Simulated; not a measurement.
# Cr4S4, r2SCAN +U: a self-consistent calculation at fixed positions

Program: an electronic-structure code (development build), plane waves with its own PAW datasets. The cell matches entry 9008888 of the Crystallography Open Database, at 0.997 times its volume per atom.

## Input

Lengths are in Å, energies in eV and positions fractional. Keys for the starting density, mixing and convergence are left out.

```yaml
crystal:
  lattice:
    - [3.44477805, 0.0, 0.0]
    - [-1.72238903, 2.98326971, 0.0]
    - [0.0, 0.0, 11.49724647]
  atoms:
    - { symbol: Cr, position: [0.0, 0.0, 0.0] }
    - { symbol: Cr, position: [0.0, 0.0, 0.5] }
    - { symbol: Cr, position: [0.0, 0.0, 0.25] }
    - { symbol: Cr, position: [0.0, 0.0, 0.75] }
    - { symbol: S, position: [0.33333, 0.66667, 0.125] }
    - { symbol: S, position: [0.33333, 0.66667, 0.625] }
    - { symbol: S, position: [0.66666, 0.33333, 0.375] }
    - { symbol: S, position: [0.66666, 0.33333, 0.875] }
kpoints:
  mp_grid: { grid: [6, 6, 2], shift: [0.0, 0.0, 0.0] }
magnetization:
  spin_polarized: true
scf:
  occupations: { method: fermi_dirac, width: 0.0391 }
hamiltonian:
  pseudopotentials: { kind: paw }
  xc: r2scan
  hubbard:
    projectors: all-electron-ortho-atomic
    sites: [{ species: Cr, l: d, u_eff: 5.68 }]
basis:
  ecutwfc: 500
```

## Result

- Free energy: -17151.0987 eV per cell, -2143.8873 eV per atom (its zero depends on the PAW datasets)
- Energy extrapolated to zero smearing: -17151.0951 eV per cell
- Valence electrons: 80
- k-points at the start of the run: 40 (the crystal's symmetry wasn't imposed)
- Spin: collinear
- Total spin moment of the cell: about 16.0 μB

Electrons near each atom are the smooth valence density's integral over a sphere (radii in Å: Cr 1.40, S 1.32). The spheres may overlap, only waves up to 11 Å⁻¹ are summed, and the values aren't ionic charges. The spin moments are the program's own, from other spheres that don't overlap.

| Atom | Electrons | Spin moment, μB |
|---|---|---|
| Cr 1 | 13.42 | 3.70 |
| Cr 2 | 13.42 | 3.70 |
| Cr 3 | 13.42 | 3.70 |
| Cr 4 | 13.42 | 3.70 |
| S 5 | 5.66 | -0.22 |
| S 6 | 5.66 | -0.22 |
| S 7 | 5.66 | -0.22 |
| S 8 | 5.66 | -0.22 |

Long-wave Fourier components of the smooth valence density, as its integral over the cell times exp(-iG·r), in electrons:

| h k l | d, Å | Re | Im |
|---|---|---|---|
| 0 1 0 | 2.983 | 32.3 | 0.00 |
| 1 -1 0 | 2.983 | 32.3 | 0.00 |
| 1 0 0 | 2.983 | 32.3 | 0.00 |
| 0 0 4 | 2.874 | 26.8 | 0.00 |
| 0 1 2 | 2.648 | 7.26 | 0.00 |
| 0 1 -2 | 2.648 | -7.26 | 0.00 |
| 1 -1 2 | 2.648 | 7.26 | 0.00 |
| 1 -1 -2 | 2.648 | -7.26 | 0.00 |
| 1 0 2 | 2.648 | -7.27 | 0.00 |
| 1 0 -2 | 2.648 | 7.27 | 0.00 |
| 0 1 4 | 2.070 | 29.9 | 0.00 |
| 0 1 -4 | 2.070 | 29.9 | 0.00 |
| 1 -1 4 | 2.070 | 29.9 | 0.00 |
| 1 -1 -4 | 2.070 | 29.9 | 0.00 |

This state isn't known to be the ground state.
